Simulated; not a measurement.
# Co5Dy, PBE: a self-consistent calculation at fixed positions

Program: an electronic-structure code (development build), plane waves with its own PAW datasets. The cell matches entry 1540135 of the Crystallography Open Database, at 1.032 times its volume per atom.

## Input

Lengths are in Å, energies in eV and positions fractional. Keys for the starting density, mixing and convergence are left out.

```yaml
crystal:
  lattice:
    - [4.9671619, 0.0, 0.0]
    - [-2.48358095, 4.3016875, 0.0]
    - [0.0, 0.0, 4.03152482]
  atoms:
    - { symbol: Co, position: [0.5, 0.0, 0.5], spin: 3.0 }
    - { symbol: Co, position: [0.5, 0.5, 0.5], spin: -3.0 }
    - { symbol: Co, position: [0.0, 0.5, 0.5], spin: 3.0 }
    - { symbol: Dy, position: [0.0, 0.0, 0.0], spin: -5.0 }
    - { symbol: Co, position: [0.3333, 0.6667, 0.0], spin: 3.0 }
    - { symbol: Co, position: [0.6666, 0.3333, 0.0], spin: -3.0 }
kpoints:
  mp_grid: { grid: [4, 4, 5], shift: [0.0, 0.0, 0.5] }
magnetization:
  spin_polarized: true
scf:
  occupations: { method: fermi_dirac }
hamiltonian:
  pseudopotentials: { kind: paw }
  xc: pbe
basis:
  ecutwfc: 420
```

## Result

- Free energy: -36236.8015 eV per cell, -6039.4669 eV per atom (its zero depends on the PAW datasets)
- Energy extrapolated to zero smearing: -36236.6203 eV per cell
- Valence electrons: 105
- k-points at the start of the run: 42 (the crystal's symmetry wasn't imposed)
- Spin: collinear
- Total spin moment of the cell: about -12.2 μB

Electrons near each atom are the smooth valence density's integral over a sphere (radii in Å: Co 1.39, Dy 1.40). The spheres may overlap, only waves up to 11 Å⁻¹ are summed, and the values aren't ionic charges. The spin moments are the program's own, from other spheres that don't overlap.

| Atom | Electrons | Spin moment, μB |
|---|---|---|
| Co 1 | 16.89 | -1.64 |
| Co 2 | 16.89 | -1.64 |
| Co 3 | 16.89 | -1.64 |
| Dy 4 | 17.81 | -4.62 |
| Co 5 | 16.80 | -1.61 |
| Co 6 | 16.80 | -1.61 |

Long-wave Fourier components of the smooth valence density, as its integral over the cell times exp(-iG·r), in electrons:

| h k l | d, Å | Re | Im |
|---|---|---|---|
| 1 0 0 | 4.302 | -13.6 | 0.00 |
| 1 -1 0 | 4.302 | -13.6 | 0.00 |
| 0 1 0 | 4.302 | -13.6 | 0.00 |
| 0 0 1 | 4.032 | 0.81 | 0.00 |
| 1 0 1 | 2.942 | 12.4 | 0.00 |
| 1 0 -1 | 2.942 | 12.4 | 0.00 |
| 1 -1 1 | 2.942 | 12.4 | 0.00 |
| 1 -1 -1 | 2.942 | 12.4 | 0.00 |
| 0 1 1 | 2.942 | 12.4 | 0.00 |
| 0 1 -1 | 2.942 | 12.4 | 0.00 |
| 2 -1 0 | 2.484 | 22.0 | 0.01 |
| 1 1 0 | 2.484 | 22.0 | 0.01 |
| 1 -2 0 | 2.484 | 22.0 | 0.01 |
| 2 0 0 | 2.151 | 29.5 | -0.01 |

This state isn't known to be the ground state. An open f shell has many self-consistent states, and a run often ends in a higher one.
